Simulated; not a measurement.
# B3Al4O18Cs4, a composed functional: a self-consistent calculation at fixed positions

Program: an electronic-structure code (development build), plane waves with its own PAW datasets. The cell is a crystal's, with a point defect. It was generated, and needn't be a real material.

## Input

Lengths are in Å, energies in eV and positions fractional. Keys for the starting density, mixing and convergence are left out.

```yaml
crystal:
  lattice:
    - [6.908972, 0.051484, -0.021663]
    - [-0.651396, 7.636146, -0.02304]
    - [-3.059999, -3.116918, 8.722695]
  atoms:
    - { symbol: B, position: [0.848766, 0.279163, 0.066475] }
    - { symbol: B, position: [0.850802, 0.282464, 0.563481] }
    - { symbol: B, position: [0.133449, 0.709646, 0.935996] }
    - { symbol: Al, position: [0.720604, 0.482191, 0.3306] }
    - { symbol: Al, position: [0.713882, 0.455924, 0.824663] }
    - { symbol: Al, position: [0.280558, 0.5237, 0.156761] }
    - { symbol: Al, position: [0.272604, 0.547668, 0.676273] }
    - { symbol: O, position: [0.796174, 0.272685, 0.214114] }
    - { symbol: O, position: [0.788521, 0.279339, 0.725372] }
    - { symbol: O, position: [0.223726, 0.721615, 0.282872] }
    - { symbol: O, position: [0.206823, 0.718482, 0.779175] }
    - { symbol: O, position: [0.755917, 0.110971, 0.439732] }
    - { symbol: O, position: [0.786503, 0.113958, 0.948909] }
    - { symbol: O, position: [0.247841, 0.895822, 0.084709] }
    - { symbol: O, position: [0.225636, 0.87776, 0.559264] }
    - { symbol: O, position: [0.753161, 0.425525, 0.033998] }
    - { symbol: O, position: [0.74922, 0.419642, 0.513089] }
    - { symbol: O, position: [0.248724, 0.559194, 0.474786] }
    - { symbol: O, position: [0.250953, 0.562171, 0.985824] }
    - { symbol: O, position: [0.904118, 0.667535, 0.397972] }
    - { symbol: O, position: [0.919712, 0.690339, 0.898423] }
    - { symbol: O, position: [0.100125, 0.331108, 0.104752] }
    - { symbol: O, position: [0.087769, 0.317831, 0.603914] }
    - { symbol: O, position: [0.491348, 0.479785, 0.233948] }
    - { symbol: O, position: [0.51254, 0.492929, 0.752129] }
    - { symbol: Cs, position: [0.710645, 0.865069, 0.141137] }
    - { symbol: Cs, position: [0.692787, 0.846202, 0.628259] }
    - { symbol: Cs, position: [0.297017, 0.147317, 0.355934] }
    - { symbol: Cs, position: [0.30805, 0.168292, 0.87923] }
kpoints:
  mp_grid: { grid: [3, 3, 2], shift: [0.5, 0.5, 0.0] }
magnetization:
  spin_polarized: false
scf:
  occupations: { method: gaussian, width: 0.0119 }
  lower_state_search: "off"
hamiltonian:
  pseudopotentials: { kind: paw }
  xc: { exchange: { rpw86: 0.44, pbe: 0.56 }, correlation: lyp }
total_charge: 1
basis:
  ecutwfc: 420
```

## Result

- Free energy: -35677.0002 eV per cell, -1230.2414 eV per atom (its zero depends on the PAW datasets)
- Energy extrapolated to zero smearing: -35676.9976 eV per cell
- Valence electrons: 164
- k-points at the start of the run: 10
- Spin: not polarised

Electrons near each atom are the smooth valence density's integral over a sphere (radii in Å: B 1.15, Al 1.40, O 0.95, Cs 1.40). The spheres may overlap, only waves up to 11 Å⁻¹ are summed, and the values aren't ionic charges.

| Atom | Electrons |
|---|---|
| B 1 | 4.89 |
| B 2 | 4.51 |
| B 3 | 4.10 |
| Al 4 | 4.89 |
| Al 5 | 5.30 |
| Al 6 | 5.60 |
| Al 7 | 4.36 |
| O 8 | 5.60 |
| O 9 | 5.67 |
| O 10 | 5.35 |
| O 11 | 5.71 |
| O 12 | 5.57 |
| O 13 | 5.63 |
| O 14 | 5.42 |
| O 15 | 5.10 |
| O 16 | 5.72 |
| O 17 | 5.72 |
| O 18 | 5.29 |
| O 19 | 5.75 |
| O 20 | 5.48 |
| O 21 | 5.76 |
| O 22 | 5.67 |
| O 23 | 5.65 |
| O 24 | 6.00 |
| O 25 | 5.98 |
| Cs 26 | 6.67 |
| Cs 27 | 6.66 |
| Cs 28 | 6.67 |
| Cs 29 | 6.66 |

Long-wave Fourier components of the smooth valence density, as its integral over the cell times exp(-iG·r), in electrons:

| h k l | d, Å | Re | Im |
|---|---|---|---|
| 0 0 1 | 8.703 | 3.56 | -2.21 |
| 0 1 0 | 7.192 | -22.2 | -5.07 |
| 0 1 -1 | 6.781 | 0.86 | 1.41 |
| 1 0 0 | 6.430 | 10.0 | 1.82 |
| 1 0 -1 | 6.379 | 1.85 | -3.99 |
| 1 -1 0 | 5.320 | -21.3 | 1.76 |
| 1 1 -1 | 4.921 | 2.77 | 1.93 |
| 0 1 1 | 4.804 | -2.43 | -1.59 |
| 1 -1 -1 | 4.637 | -0.17 | -0.14 |
| 1 0 1 | 4.463 | 0.44 | -1.11 |
| 1 -1 1 | 4.447 | 0.58 | 0.05 |
| 0 1 -2 | 4.447 | 9.72 | -2.10 |
| 1 0 -2 | 4.412 | 9.86 | 1.99 |
| 1 1 0 | 4.398 | 21.6 | 1.24 |

This state isn't known to be the ground state.
